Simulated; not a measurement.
# Re2KF6V, a composed functional: a self-consistent calculation at fixed positions

Program: an electronic-structure code (development build), plane waves with its own PAW datasets. The cell is a known structure type with other elements put in, then strained and with its atoms displaced. It was generated, and needn't be a real material.

## Input

Lengths are in Å, energies in eV and positions fractional. Keys for the starting density, mixing and convergence are left out.

```yaml
crystal:
  lattice:
    - [-0.166563, 3.921439, 4.107857]
    - [4.146145, -0.013462, 3.954756]
    - [4.18781, 3.810003, -0.055127]
  atoms:
    - { symbol: Re, position: [0.267046, 0.238681, 0.262081] }
    - { symbol: Re, position: [0.758902, 0.759908, 0.727917] }
    - { symbol: K, position: [0.519419, 0.489611, 0.506134] }
    - { symbol: F, position: [0.802454, 0.199056, 0.220001] }
    - { symbol: F, position: [0.228636, 0.796557, 0.214514] }
    - { symbol: F, position: [0.215627, 0.76776, 0.778823] }
    - { symbol: F, position: [0.777617, 0.205567, 0.809031] }
    - { symbol: F, position: [0.237928, 0.216152, 0.751664] }
    - { symbol: F, position: [0.79632, 0.758964, 0.217575] }
    - { symbol: V, position: [0.002635, 0.003249, 0.991138] }
kpoints:
  mp_grid: { grid: [4, 4, 4], shift: [0.5, 0.5, 0.0] }
magnetization:
  spin_polarized: false
scf:
  occupations: { method: fermi_dirac }
  lower_state_search: "off"
hamiltonian:
  pseudopotentials: { kind: paw }
  xc:
    exchange: { pbe: { weight: 1.0, kappa: 0.97, mu: 0.2196 } }
    correlation: pbesol
basis:
  ecutwfc: 420
```

## Result

- Free energy: -31083.1656 eV per cell, -3108.3166 eV per atom (its zero depends on the PAW datasets)
- Energy extrapolated to zero smearing: -31082.8225 eV per cell
- Valence electrons: 94
- k-points at the start of the run: 32
- Spin: not polarised

Electrons near each atom are the smooth valence density's integral over a sphere (radii in Å: Re 1.40, K 1.40, F 0.96, V 1.40). The spheres may overlap, only waves up to 11 Å⁻¹ are summed, and the values aren't ionic charges.

| Atom | Electrons |
|---|---|
| Re 1 | 13.02 |
| Re 2 | 13.02 |
| K 3 | 8.23 |
| F 4 | 6.73 |
| F 5 | 6.79 |
| F 6 | 6.70 |
| F 7 | 6.91 |
| F 8 | 6.74 |
| F 9 | 6.75 |
| V 10 | 15.45 |

Long-wave Fourier components of the smooth valence density, as its integral over the cell times exp(-iG·r), in electrons:

| h k l | d, Å | Re | Im |
|---|---|---|---|
| 1 0 0 | 4.841 | 10.6 | 0.22 |
| 0 0 1 | 4.663 | 8.34 | 0.60 |
| 0 1 0 | 4.610 | 12.9 | -0.21 |
| 1 1 1 | 4.595 | 11.3 | 0.80 |
| 0 1 1 | 4.245 | 8.06 | -0.32 |
| 1 1 0 | 4.054 | 7.82 | 1.47 |
| 1 0 1 | 3.870 | 8.66 | 0.62 |
| 1 0 -1 | 3.007 | 20.4 | 0.41 |
| 1 -1 0 | 2.904 | 20.1 | -2.56 |
| 1 2 1 | 2.862 | 19.1 | -4.89 |
| 2 1 1 | 2.833 | 18.6 | -1.44 |
| 1 1 2 | 2.818 | 18.8 | 2.48 |
| 0 1 -1 | 2.767 | 18.8 | 0.15 |
| 1 -1 -1 | 2.591 | -0.35 | 0.93 |

This state isn't known to be the ground state.
